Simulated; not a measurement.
# In2Nb2O8, PBE: a self-consistent calculation at fixed positions

Program: an electronic-structure code (development build), plane waves with its own PAW datasets. The cell is strained, with displaced atoms. It was generated, and needn't be a real material.

## Input

Lengths are in Å, energies in eV and positions fractional. Keys for the starting density, mixing and convergence are left out.

```yaml
crystal:
  lattice:
    - [5.253052, 0.045147, -0.010725]
    - [0.050649, 5.919033, 0.011781]
    - [-0.107461, 0.009033, 4.895711]
  atoms:
    - { symbol: In, position: [0.220901, 0.298351, 0.514284] }
    - { symbol: In, position: [0.755342, 0.683977, 0.518624] }
    - { symbol: Nb, position: [0.253849, 0.849626, 0.008304] }
    - { symbol: Nb, position: [0.737163, 0.174433, 0.966925] }
    - { symbol: O, position: [0.910241, 0.374532, 0.261875] }
    - { symbol: O, position: [0.567698, 0.382759, 0.758116] }
    - { symbol: O, position: [0.090608, 0.631563, 0.742781] }
    - { symbol: O, position: [0.39726, 0.613682, 0.259058] }
    - { symbol: O, position: [0.4266, 0.101762, 0.217317] }
    - { symbol: O, position: [0.066362, 0.111114, 0.804683] }
    - { symbol: O, position: [0.567514, 0.918005, 0.798466] }
    - { symbol: O, position: [0.922832, 0.898769, 0.188337] }
kpoints:
  mp_grid: { grid: [4, 3, 4], shift: [0.5, 0.0, 0.5] }
magnetization:
  spin_polarized: false
scf:
  occupations: { method: fermi_dirac }
  lower_state_search: "off"
hamiltonian:
  pseudopotentials: { kind: paw }
  xc: pbe
basis:
  ecutwfc: 420
```

## Result

- Free energy: -24845.2661 eV per cell, -2070.4388 eV per atom (its zero depends on the PAW datasets)
- Energy extrapolated to zero smearing: -24845.2661 eV per cell
- Valence electrons: 100
- k-points at the start of the run: 24
- Spin: not polarised

Electrons near each atom are the smooth valence density's integral over a sphere (radii in Å: In 1.40, Nb 1.40, O 0.95). The spheres may overlap, only waves up to 11 Å⁻¹ are summed, and the values aren't ionic charges.

| Atom | Electrons |
|---|---|
| In 1 | 11.62 |
| In 2 | 11.39 |
| Nb 3 | 11.83 |
| Nb 4 | 12.10 |
| O 5 | 5.66 |
| O 6 | 5.77 |
| O 7 | 5.68 |
| O 8 | 5.62 |
| O 9 | 5.73 |
| O 10 | 5.84 |
| O 11 | 5.80 |
| O 12 | 5.72 |

Long-wave Fourier components of the smooth valence density, as its integral over the cell times exp(-iG·r), in electrons:

| h k l | d, Å | Re | Im |
|---|---|---|---|
| 0 1 0 | 5.918 | 5.26 | -2.02 |
| 1 0 0 | 5.251 | 1.10 | -0.81 |
| 0 0 1 | 4.896 | 4.90 | 3.34 |
| 1 1 0 | 3.962 | -1.25 | -1.16 |
| 1 -1 0 | 3.895 | -0.76 | -0.84 |
| 0 1 1 | 3.780 | 21.5 | -0.04 |
| 0 1 -1 | 3.765 | 18.4 | -0.40 |
| 1 0 -1 | 3.624 | -0.18 | 0.53 |
| 1 0 1 | 3.538 | -4.17 | 0.02 |
| 1 1 -1 | 3.103 | 27.5 | 2.28 |
| 1 -1 -1 | 3.079 | -23.5 | -2.30 |
| 1 1 1 | 3.057 | 22.0 | 1.25 |
| 1 -1 1 | 3.018 | -21.4 | -0.89 |
| 0 2 0 | 2.959 | -10.6 | -0.91 |

This state isn't known to be the ground state.
